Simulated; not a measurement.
# Cl, PBE: a self-consistent calculation at fixed positions

Program: an electronic-structure code (development build), plane waves with its own PAW datasets. The system is an isolated atom, molecule or cluster in a periodic box.

## Input

Lengths are in Å, energies in eV and positions fractional. Keys for the starting density, mixing and convergence are left out.

```yaml
crystal:
  lattice:
    - [5.995338, 0.0, 0.0]
    - [0.0, 5.885019, 0.0]
    - [0.0, 0.0, 5.765199]
  atoms:
    - { symbol: Cl, position: [0.063858, 0.635611, 0.017083] }
kpoints:
  mp_grid: { grid: [1, 1, 1], shift: [0.0, 0.0, 0.0] }
magnetization:
  spin_polarized: false
scf:
  occupations: { method: fermi_dirac }
  lower_state_search: "off"
hamiltonian:
  pseudopotentials: { kind: paw }
  xc: pbe
basis:
  ecutwfc: 420
```

## Result

- Free energy: -1077.8905 eV per cell, -1077.8905 eV per atom (its zero depends on the PAW datasets)
- Energy extrapolated to zero smearing: -1077.7554 eV per cell
- Valence electrons: 7
- k-points at the start of the run: 1
- Spin: not polarised

Electrons near each atom are the smooth valence density's integral over a sphere (radii in Å: Cl 1.28). The spheres may overlap, only waves up to 11 Å⁻¹ are summed, and the values aren't ionic charges.

| Atom | Electrons |
|---|---|
| Cl 1 | 5.83 |

Long-wave Fourier components of the smooth valence density, as its integral over the cell times exp(-iG·r), in electrons:

| h k l | d, Å | Re | Im |
|---|---|---|---|
| 1 0 0 | 5.995 | 5.35 | -2.27 |
| 0 1 0 | 5.885 | -3.80 | 4.34 |
| 0 0 1 | 5.765 | 5.69 | -0.61 |
| 1 1 0 | 4.200 | -1.50 | 4.57 |
| 1 -1 0 | 4.200 | -4.33 | -2.10 |
| 1 0 1 | 4.156 | 4.17 | -2.32 |
| 1 0 -1 | 4.156 | 4.57 | -1.38 |
| 0 1 1 | 4.118 | -2.72 | 3.88 |
| 0 1 -1 | 4.118 | -3.49 | 3.21 |
| 1 1 1 | 3.395 | -0.83 | 3.88 |
| 1 1 -1 | 3.395 | -1.63 | 3.62 |
| 1 -1 1 | 3.395 | -3.73 | -1.34 |
| 1 -1 -1 | 3.395 | -3.37 | -2.10 |
| 2 0 0 | 2.998 | 2.35 | -2.43 |

This state isn't known to be the ground state.
